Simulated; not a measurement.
# Ge2BaAl2, a composed functional: a self-consistent calculation at fixed positions

Program: an electronic-structure code (development build), plane waves with its own PAW datasets. The cell is strained, with displaced atoms. It was generated, and needn't be a real material.

## Input

Lengths are in Å, energies in eV and positions fractional. Keys for the starting density, mixing and convergence are left out.

```yaml
crystal:
  lattice:
    - [0.047076, 4.045287, -0.047071]
    - [4.111463, 0.047076, 0.128971]
    - [1.871976, 2.121839, -6.728487]
  atoms:
    - { symbol: Ge, position: [0.347689, 0.362205, 0.276032] }
    - { symbol: Ge, position: [0.654774, 0.620362, 0.720471] }
    - { symbol: Ba, position: [0.987438, 0.000614, 0.998998] }
    - { symbol: Al, position: [0.747132, 0.250084, 0.501144] }
    - { symbol: Al, position: [0.261856, 0.762234, 0.492109] }
kpoints:
  mp_grid: { grid: [5, 5, 3], shift: [0.0, 0.0, 0.0] }
magnetization:
  spin_polarized: false
scf:
  occupations: { method: methfessel_paxton, width: 0.243 }
  lower_state_search: "off"
hamiltonian:
  pseudopotentials: { kind: paw }
  xc: { exchange: r2scan, correlation: pbesol }
basis:
  ecutwfc: 500
```

## Result

- Free energy: -15678.4497 eV per cell, -3135.6899 eV per atom (its zero depends on the PAW datasets)
- Energy extrapolated to zero smearing: -15678.4497 eV per cell
- Valence electrons: 44
- k-points at the start of the run: 38
- Spin: not polarised

Electrons near each atom are the smooth valence density's integral over a sphere (radii in Å: Ge 1.40, Ba 1.40, Al 1.40). The spheres may overlap, only waves up to 11 Å⁻¹ are summed, and the values aren't ionic charges.

| Atom | Electrons |
|---|---|
| Ge 1 | 13.26 |
| Ge 2 | 13.25 |
| Ba 3 | 7.37 |
| Al 4 | 2.25 |
| Al 5 | 2.23 |

Long-wave Fourier components of the smooth valence density, as its integral over the cell times exp(-iG·r), in electrons:

| h k l | d, Å | Re | Im |
|---|---|---|---|
| 0 0 1 | 6.758 | -1.08 | -0.09 |
| 0 1 0 | 3.998 | -10.3 | -0.88 |
| 1 0 1 | 3.900 | -10.9 | 0.38 |
| 0 1 1 | 3.861 | -8.33 | -0.86 |
| 1 0 0 | 3.849 | -7.89 | 0.50 |
| 0 0 2 | 3.379 | -14.0 | -0.32 |
| 0 1 -1 | 3.133 | 20.4 | 0.71 |
| 1 0 2 | 3.046 | 19.6 | 0.55 |
| 1 0 -1 | 2.974 | 21.0 | -0.09 |
| 0 1 2 | 2.944 | 20.5 | 1.36 |
| 1 1 1 | 2.916 | 21.6 | 1.43 |
| 1 -1 0 | 2.846 | 21.0 | -0.93 |
| 1 1 0 | 2.704 | -0.38 | -0.01 |
| 1 -1 1 | 2.682 | 2.87 | 0.27 |

This state isn't known to be the ground state.
